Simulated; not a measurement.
# Ag2Ga2S4, r2SCAN: a self-consistent calculation at fixed positions

Program: an electronic-structure code (development build), plane waves with its own PAW datasets. The cell is a known structure type with other elements put in, then strained and with its atoms displaced. It was generated, and needn't be a real material.

## Input

Lengths are in Å, energies in eV and positions fractional. Keys for the starting density, mixing and convergence are left out.

```yaml
crystal:
  lattice:
    - [-0.079074, 5.475547, 0.032334]
    - [5.477757, -0.079074, 0.012694]
    - [2.686911, 2.666574, -5.324295]
  atoms:
    - { symbol: Ag, position: [0.043432, 0.025767, 0.979969] }
    - { symbol: Ag, position: [0.769117, 0.227402, 0.485692] }
    - { symbol: Ga, position: [0.506571, 0.510666, 0.964908] }
    - { symbol: Ga, position: [0.228741, 0.773514, 0.509954] }
    - { symbol: S, position: [0.375168, 0.42197, 0.734642] }
    - { symbol: S, position: [0.649155, 0.075963, 0.213766] }
    - { symbol: S, position: [0.904869, 0.847837, 0.717358] }
    - { symbol: S, position: [0.13654, 0.627249, 0.220141] }
kpoints:
  mp_grid: { grid: [4, 4, 4], shift: [0.0, 0.5, 0.5] }
magnetization:
  spin_polarized: false
scf:
  occupations: { method: fermi_dirac, width: 0.0106 }
  lower_state_search: "off"
hamiltonian:
  pseudopotentials: { kind: paw }
  xc: r2scan
basis:
  ecutwfc: 500
```

## Result

- Free energy: -26414.0917 eV per cell, -3301.7615 eV per atom (its zero depends on the PAW datasets)
- Energy extrapolated to zero smearing: -26414.0917 eV per cell
- Valence electrons: 88
- k-points at the start of the run: 32
- Spin: not polarised

Electrons near each atom are the smooth valence density's integral over a sphere (radii in Å: Ag 1.40, Ga 1.40, S 1.32). The spheres may overlap, only waves up to 11 Å⁻¹ are summed, and the values aren't ionic charges.

| Atom | Electrons |
|---|---|
| Ag 1 | 18.50 |
| Ag 2 | 18.20 |
| Ga 3 | 12.25 |
| Ga 4 | 12.61 |
| S 5 | 5.66 |
| S 6 | 5.52 |
| S 7 | 5.81 |
| S 8 | 5.49 |

Long-wave Fourier components of the smooth valence density, as the integral over the cell of the density times exp(-iG·r), in electrons:

| h k l | d, Å | Re | Im |
|---|---|---|---|
| 0 0 1 | 5.346 | 0.20 | 3.74 |
| 1 0 0 | 4.896 | 8.70 | 0.81 |
| 0 1 0 | 4.884 | 8.27 | -4.26 |
| 0 1 1 | 4.864 | -0.91 | 0.06 |
| 1 0 1 | 4.849 | 4.20 | -9.28 |
| 1 -1 0 | 3.929 | 0.73 | 1.29 |
| 1 1 1 | 3.817 | -0.86 | -2.36 |
| 1 -1 -1 | 3.173 | 39.3 | -16.7 |
| 1 -1 1 | 3.158 | 43.6 | 13.4 |
| 1 1 0 | 3.124 | 43.8 | 4.83 |
| 1 1 2 | 3.089 | 46.1 | -8.28 |
| 1 0 -1 | 3.003 | -2.24 | -6.43 |
| 0 1 -1 | 2.994 | 2.38 | 3.71 |
| 0 1 2 | 2.981 | 12.0 | -7.43 |

This state isn't known to be the ground state.
